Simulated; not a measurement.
# SrCl2, r2SCAN: a self-consistent calculation at fixed positions

Program: an electronic-structure code (development build), plane waves with its own PAW datasets. The cell matches entry 9009042 of the Crystallography Open Database, at 1.003 times its volume per atom.

## Input

Lengths are in Å, energies in eV and positions fractional. Keys for the starting density, mixing and convergence are left out.

```yaml
crystal:
  lattice:
    - [0.0, 3.49166039, 3.49166039]
    - [3.49166039, 0.0, 3.49166039]
    - [3.49166039, 3.49166039, 0.0]
  atoms:
    - { symbol: Sr, position: [0.0, 0.0, 0.0], spin: 0.3333 }
    - { symbol: Cl, position: [0.25, 0.25, 0.25], spin: 0.3333 }
    - { symbol: Cl, position: [0.75, 0.75, 0.75], spin: 0.3333 }
kpoints:
  mp_grid: { grid: [5, 5, 5], shift: [0.0, 0.0, 0.0] }
magnetization:
  spin_polarized: true
scf:
  occupations: { method: fermi_dirac, width: 0.0656 }
hamiltonian:
  pseudopotentials: { kind: paw }
  xc: r2scan
basis:
  ecutwfc: 500
total_charge: -1.0
```

## Result

- Free energy: -5721.9145 eV per cell, -1907.3048 eV per atom (its zero depends on the PAW datasets)
- Energy extrapolated to zero smearing: -5721.9094 eV per cell
- Valence electrons: 25
- k-points at the start of the run: 10
- Spin: collinear
- Total spin moment of the cell: about 0.9 μB

Electrons near each atom are the smooth valence density's integral over a sphere (radii in Å: Sr 1.40, Cl 1.28). The spheres may overlap, only waves up to 11 Å⁻¹ are summed, and the values aren't ionic charges. The spin moments are the program's own, from other spheres that don't overlap.

| Atom | Electrons | Spin moment, μB |
|---|---|---|
| Sr 1 | 8.12 | 0.15 |
| Cl 2 | 6.34 | 0.07 |
| Cl 3 | 6.34 | 0.07 |

Long-wave Fourier components of the smooth valence density, as its integral over the cell times exp(-iG·r), in electrons:

| h k l | d, Å | Re | Im |
|---|---|---|---|
| 0 0 1 | 4.032 | 6.02 | 0.00 |
| 0 1 0 | 4.032 | 6.02 | 0.00 |
| 1 0 0 | 4.032 | 6.02 | 0.00 |
| 1 1 1 | 4.032 | 6.02 | 0.00 |
| 0 1 1 | 3.492 | -3.03 | 0.00 |
| 1 0 1 | 3.492 | -3.03 | 0.00 |
| 1 1 0 | 3.492 | -3.03 | 0.00 |
| 1 2 1 | 2.469 | 8.63 | 0.00 |
| 2 1 1 | 2.469 | 8.63 | 0.00 |
| 0 1 -1 | 2.469 | 8.63 | 0.00 |
| 1 0 -1 | 2.469 | 8.63 | 0.00 |
| 1 1 2 | 2.469 | 8.63 | 0.00 |
| 1 -1 0 | 2.469 | 8.63 | 0.00 |
| 0 1 2 | 2.106 | 2.60 | 0.00 |

This state isn't known to be the ground state.
